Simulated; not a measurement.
# Ir2, r2SCAN: a self-consistent calculation at fixed positions

Program: an electronic-structure code (development build), plane waves with its own PAW datasets. The cell is a known structure type with other elements put in, then strained and with its atoms displaced. It was generated, and needn't be a real material.

## Input

Lengths are in Å, energies in eV and positions fractional. Keys for the starting density, mixing and convergence are left out.

```yaml
crystal:
  lattice:
    - [2.818195, 0.007544, 0.032579]
    - [-1.402565, 2.409152, -0.001897]
    - [0.053104, 0.02709, 4.600934]
  atoms:
    - { symbol: Ir, position: [0.465533, 0.709946, 0.24192] }
    - { symbol: Ir, position: [0.741307, 0.460026, 0.755317] }
kpoints:
  mp_grid: { grid: [7, 7, 4], shift: [0.5, 0.5, 0.5] }
magnetization:
  spin_polarized: false
scf:
  occupations: { method: fermi_dirac, width: 0.0101 }
  lower_state_search: "off"
hamiltonian:
  pseudopotentials: { kind: paw }
  xc: r2scan
basis:
  ecutwfc: 500
```

## Result

- Free energy: -23896.7541 eV per cell, -11948.3771 eV per atom (its zero depends on the PAW datasets)
- Energy extrapolated to zero smearing: -23896.7532 eV per cell
- Valence electrons: 34
- k-points at the start of the run: 98
- Spin: not polarised

Electrons near each atom are the smooth valence density's integral over a sphere (radii in Å: Ir 1.40). The spheres may overlap, only waves up to 11 Å⁻¹ are summed, and the values aren't ionic charges.

| Atom | Electrons |
|---|---|
| Ir 1 | 15.97 |
| Ir 2 | 15.97 |

Long-wave Fourier components of the smooth valence density, as its integral over the cell times exp(-iG·r), in electrons:

| h k l | d, Å | Re | Im |
|---|---|---|---|
| 0 0 1 | 4.600 | 1.12 | 0.01 |
| 1 0 0 | 2.439 | -8.01 | 6.09 |
| 1 -1 0 | 2.428 | -1.18 | 0.14 |
| 0 1 0 | 2.413 | -9.31 | 5.50 |
| 0 0 2 | 2.300 | -14.2 | -0.25 |
| 1 0 1 | 2.178 | -8.28 | 6.18 |
| 1 -1 1 | 2.159 | 12.8 | -1.37 |
| 0 1 1 | 2.147 | 7.47 | -4.33 |
| 1 -1 -1 | 2.135 | -12.6 | 1.58 |
| 1 0 -1 | 2.132 | 7.33 | -5.67 |
| 0 1 -1 | 2.126 | -7.94 | 4.79 |
| 1 0 2 | 1.695 | 3.73 | -2.73 |
| 1 -1 2 | 1.681 | 1.35 | -0.13 |
| 0 1 2 | 1.675 | 5.18 | -2.94 |

This state isn't known to be the ground state.
